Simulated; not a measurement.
# Ge2Lu, PBEsol: a self-consistent calculation at fixed positions

Program: an electronic-structure code (development build), plane waves with its own PAW datasets. The cell is a known structure type with other elements put in, then strained and with its atoms displaced. It was generated, and needn't be a real material.

## Input

Lengths are in Å, energies in eV and positions fractional. Keys for the starting density, mixing and convergence are left out.

```yaml
crystal:
  lattice:
    - [3.991611, 0.064201, -0.088872]
    - [-1.940206, 3.388479, 0.07691]
    - [-0.096, 0.040506, 4.153669]
  atoms:
    - { symbol: Ge, position: [0.332647, 0.660249, 0.489791] }
    - { symbol: Ge, position: [0.664357, 0.316137, 0.508785] }
    - { symbol: Lu, position: [0.005899, 0.988386, 0.007897] }
kpoints:
  mp_grid: { grid: [5, 5, 4], shift: [0.5, 0.5, 0.5] }
magnetization:
  spin_polarized: false
scf:
  occupations: { method: fermi_dirac }
  lower_state_search: "off"
hamiltonian:
  pseudopotentials: { kind: paw }
  xc: pbesol
basis:
  ecutwfc: 420
```

## Result

- Free energy: -23118.9119 eV per cell, -7706.3040 eV per atom (its zero depends on the PAW datasets)
- Energy extrapolated to zero smearing: -23118.8818 eV per cell
- Valence electrons: 53
- k-points at the start of the run: 50
- Spin: not polarised

Electrons near each atom are the smooth valence density's integral over a sphere (radii in Å: Ge 1.40, Lu 1.40). The spheres may overlap, only waves up to 11 Å⁻¹ are summed, and the values aren't ionic charges.

| Atom | Electrons |
|---|---|
| Ge 1 | 13.44 |
| Ge 2 | 13.44 |
| Lu 3 | 22.92 |

Long-wave Fourier components of the smooth valence density, as the integral over the cell of the density times exp(-iG·r), in electrons:

| h k l | d, Å | Re | Im |
|---|---|---|---|
| 0 0 1 | 4.150 | -2.53 | -1.10 |
| 1 0 0 | 3.495 | 8.01 | -0.80 |
| 0 1 0 | 3.419 | 8.59 | 0.62 |
| 1 -1 0 | 3.396 | 7.36 | -1.31 |
| 1 0 -1 | 2.713 | 26.2 | 0.26 |
| 1 -1 -1 | 2.694 | 24.6 | -1.56 |
| 0 1 1 | 2.665 | 25.3 | 1.11 |
| 1 0 1 | 2.635 | 23.8 | -1.26 |
| 0 1 -1 | 2.613 | 22.9 | 2.43 |
| 1 -1 1 | 2.567 | 25.3 | -3.07 |
| 0 0 2 | 2.075 | 27.8 | -1.15 |
| 1 1 0 | 2.007 | 27.2 | 1.68 |
| 2 -1 0 | 1.993 | 26.9 | -2.64 |
| 1 -2 0 | 1.951 | 26.1 | -4.20 |

This state isn't known to be the ground state.
